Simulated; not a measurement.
# PaNa3F8, LDA: a self-consistent calculation at fixed positions

Program: an electronic-structure code (development build), plane waves with its own PAW datasets. The cell matches entry 1527191 of the Crystallography Open Database, at 1.040 times its volume per atom.

## Input

Lengths are in Å, energies in eV and positions fractional. Keys for the starting density, mixing and convergence are left out.

```yaml
crystal:
  lattice:
    - [0.0, 5.565193, 0.0]
    - [5.565193, 0.0, 0.0]
    - [2.782597, 2.782597, -5.557088]
  atoms:
    - { symbol: Pa, position: [0.0, 0.0, 0.0] }
    - { symbol: Na, position: [0.75, 0.25, 0.5] }
    - { symbol: Na, position: [0.25, 0.75, 0.5] }
    - { symbol: F, position: [0.3489, 0.3489, 0.7748] }
    - { symbol: F, position: [0.3489, 0.8763, 0.7748] }
    - { symbol: F, position: [0.8763, 0.8763, 0.7748] }
    - { symbol: F, position: [0.8763, 0.3489, 0.7748] }
    - { symbol: F, position: [0.6511, 0.1237, 0.2252] }
    - { symbol: F, position: [0.6511, 0.6511, 0.2252] }
    - { symbol: F, position: [0.1237, 0.6511, 0.2252] }
    - { symbol: F, position: [0.1237, 0.1237, 0.2252] }
    - { symbol: Na, position: [0.5, 0.5, 0.0] }
kpoints:
  mp_grid: { grid: [4, 4, 3], shift: [0.0, 0.0, 0.0] }
magnetization:
  spin_polarized: false
scf:
  occupations: { method: fermi_dirac }
  lower_state_search: "off"
hamiltonian:
  pseudopotentials: { kind: paw }
  xc: lda
basis:
  ecutwfc: 420
```

## Result

- Free energy: -24046.2479 eV per cell, -2003.8540 eV per atom (its zero depends on the PAW datasets)
- Energy extrapolated to zero smearing: -24046.2479 eV per cell
- Valence electrons: 96
- k-points at the start of the run: 17
- Spin: not polarised

Electrons near each atom are the smooth valence density's integral over a sphere (radii in Å: Pa 1.40, Na 1.40, F 0.96). The spheres may overlap, only waves up to 11 Å⁻¹ are summed, and the values aren't ionic charges.

| Atom | Electrons |
|---|---|
| Pa 1 | 9.69 |
| Na 2 | 8.25 |
| Na 3 | 8.25 |
| F 4 | 6.68 |
| F 5 | 6.68 |
| F 6 | 6.68 |
| F 7 | 6.68 |
| F 8 | 6.68 |
| F 9 | 6.68 |
| F 10 | 6.68 |
| F 11 | 6.68 |
| Na 12 | 8.31 |

Long-wave Fourier components of the smooth valence density, as its integral over the cell times exp(-iG·r), in electrons:

| h k l | d, Å | Re | Im |
|---|---|---|---|
| 0 0 1 | 5.557 | 9.31 | 0.00 |
| 0 1 1 | 4.976 | 3.95 | 0.00 |
| 1 0 0 | 4.976 | 3.95 | 0.00 |
| 1 0 1 | 4.976 | 3.95 | 0.00 |
| 0 1 0 | 4.976 | 3.95 | 0.00 |
| 1 1 1 | 3.935 | -0.27 | 0.00 |
| 1 -1 0 | 3.935 | -0.27 | 0.00 |
| 1 1 0 | 3.212 | 25.8 | 0.00 |
| 1 1 2 | 3.212 | 25.8 | 0.00 |
| 1 -1 -1 | 3.212 | 25.8 | 0.00 |
| 1 -1 1 | 3.212 | 25.8 | 0.00 |
| 0 1 2 | 3.084 | -3.93 | 0.00 |
| 0 1 -1 | 3.084 | -3.93 | 0.00 |
| 1 0 2 | 3.084 | -3.93 | 0.00 |

This state isn't known to be the ground state.
